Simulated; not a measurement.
# CaSe, a composed functional: a self-consistent calculation at fixed positions

Program: an electronic-structure code (development build), plane waves with its own PAW datasets. The cell matches entry 1010880 of the Crystallography Open Database, at 1.032 times its volume per atom.

## Input

Lengths are in Å, energies in eV and positions fractional. Keys for the starting density, mixing and convergence are left out.

```yaml
crystal:
  lattice:
    - [0.0, 2.987251, 2.987251]
    - [2.987251, 0.0, 2.987251]
    - [2.987251, 2.987251, 0.0]
  atoms:
    - { symbol: Ca, position: [0.0, 0.0, 0.0] }
    - { symbol: Se, position: [0.5, 0.5, 0.5] }
kpoints:
  mp_grid: { grid: [5, 5, 5], shift: [0.0, 0.0, 0.0] }
magnetization:
  spin_polarized: false
scf:
  occupations: { method: fermi_dirac }
  lower_state_search: "off"
hamiltonian:
  pseudopotentials: { kind: paw }
  xc: { exchange: r2scan, correlation: pbe }
basis:
  ecutwfc: 500
```

## Result

- Free energy: -7304.1678 eV per cell, -3652.0839 eV per atom (its zero depends on the PAW datasets)
- Energy extrapolated to zero smearing: -7304.1678 eV per cell
- Valence electrons: 26
- k-points at the start of the run: 10
- Spin: not polarised

Electrons near each atom are the smooth valence density's integral over a sphere (radii in Å: Ca 1.40, Se 1.40). The spheres may overlap, only waves up to 11 Å⁻¹ are summed, and the values aren't ionic charges.

| Atom | Electrons |
|---|---|
| Ca 1 | 8.35 |
| Se 2 | 15.22 |

Long-wave Fourier components of the smooth valence density, as its integral over the cell times exp(-iG·r), in electrons:

| h k l | d, Å | Re | Im |
|---|---|---|---|
| 0 0 1 | 3.449 | -5.76 | 0.00 |
| 0 1 0 | 3.449 | -5.76 | 0.00 |
| 1 0 0 | 3.449 | -5.76 | 0.00 |
| 1 1 1 | 3.449 | -5.76 | 0.00 |
| 0 1 1 | 2.987 | 16.5 | 0.00 |
| 1 0 1 | 2.987 | 16.5 | 0.00 |
| 1 1 0 | 2.987 | 16.5 | 0.00 |
| 0 1 -1 | 2.112 | 12.0 | 0.00 |
| 1 0 -1 | 2.112 | 12.0 | 0.00 |
| 1 1 2 | 2.112 | 12.0 | 0.00 |
| 1 2 1 | 2.112 | 12.0 | 0.00 |
| 1 -1 0 | 2.112 | 12.0 | 0.00 |
| 2 1 1 | 2.112 | 12.0 | 0.00 |
| 0 1 2 | 1.801 | -3.84 | 0.00 |

This state isn't known to be the ground state.
